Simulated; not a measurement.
# Mg2Na2Sb2, PBE: a self-consistent calculation at fixed positions

Program: an electronic-structure code (development build), plane waves with its own PAW datasets. The cell is a known structure type with other elements put in, at an estimated volume. It was generated, and needn't be a real material.

## Input

Lengths are in Å, energies in eV and positions fractional. Keys for the starting density, mixing and convergence are left out.

```yaml
crystal:
  lattice:
    - [4.529873, 0.0, 0.0]
    - [0.0, 4.529873, 0.0]
    - [0.0, 0.0, 7.64161]
  atoms:
    - { symbol: Mg, position: [0.75, 0.25, 0.5] }
    - { symbol: Mg, position: [0.25, 0.75, 0.5] }
    - { symbol: Na, position: [0.25, 0.25, 0.153] }
    - { symbol: Na, position: [0.75, 0.75, 0.847] }
    - { symbol: Sb, position: [0.25, 0.25, 0.721] }
    - { symbol: Sb, position: [0.75, 0.75, 0.279] }
kpoints:
  mp_grid: { grid: [4, 4, 3], shift: [0.5, 0.5, 0.5] }
magnetization:
  spin_polarized: false
scf:
  occupations: { method: fermi_dirac }
  lower_state_search: "off"
hamiltonian:
  pseudopotentials: { kind: paw }
  xc: pbe
basis:
  ecutwfc: 420
```

## Result

- Free energy: -19792.5009 eV per cell, -3298.7501 eV per atom (its zero depends on the PAW datasets)
- Energy extrapolated to zero smearing: -19792.5008 eV per cell
- Valence electrons: 68
- k-points at the start of the run: 6
- Spin: not polarised

Electrons near each atom are the smooth valence density's integral over a sphere (radii in Å: Mg 1.40, Na 1.40, Sb 1.40). The spheres may overlap, only waves up to 11 Å⁻¹ are summed, and the values aren't ionic charges.

| Atom | Electrons |
|---|---|
| Mg 1 | 9.04 |
| Mg 2 | 9.04 |
| Na 3 | 8.21 |
| Na 4 | 8.21 |
| Sb 5 | 13.27 |
| Sb 6 | 13.27 |

Long-wave Fourier components of the smooth valence density, as its integral over the cell times exp(-iG·r), in electrons:

| h k l | d, Å | Re | Im |
|---|---|---|---|
| 0 0 1 | 7.642 | -13.9 | 0.00 |
| 0 1 1 | 3.897 | 9.35 | 0.00 |
| 0 1 -1 | 3.897 | -9.35 | 0.00 |
| 1 0 1 | 3.897 | 9.35 | 0.00 |
| 1 0 -1 | 3.897 | -9.35 | 0.00 |
| 0 0 2 | 3.821 | -9.36 | 0.00 |
| 1 1 0 | 3.203 | -17.8 | 0.00 |
| 1 -1 0 | 3.203 | 17.8 | 0.00 |
| 1 1 1 | 2.954 | -18.4 | 0.00 |
| 1 1 -1 | 2.954 | -18.4 | 0.00 |
| 1 -1 1 | 2.954 | 18.4 | 0.00 |
| 1 -1 -1 | 2.954 | 18.4 | 0.00 |
| 0 1 2 | 2.921 | -18.6 | 0.00 |
| 0 1 -2 | 2.921 | 18.6 | 0.00 |

This state isn't known to be the ground state.
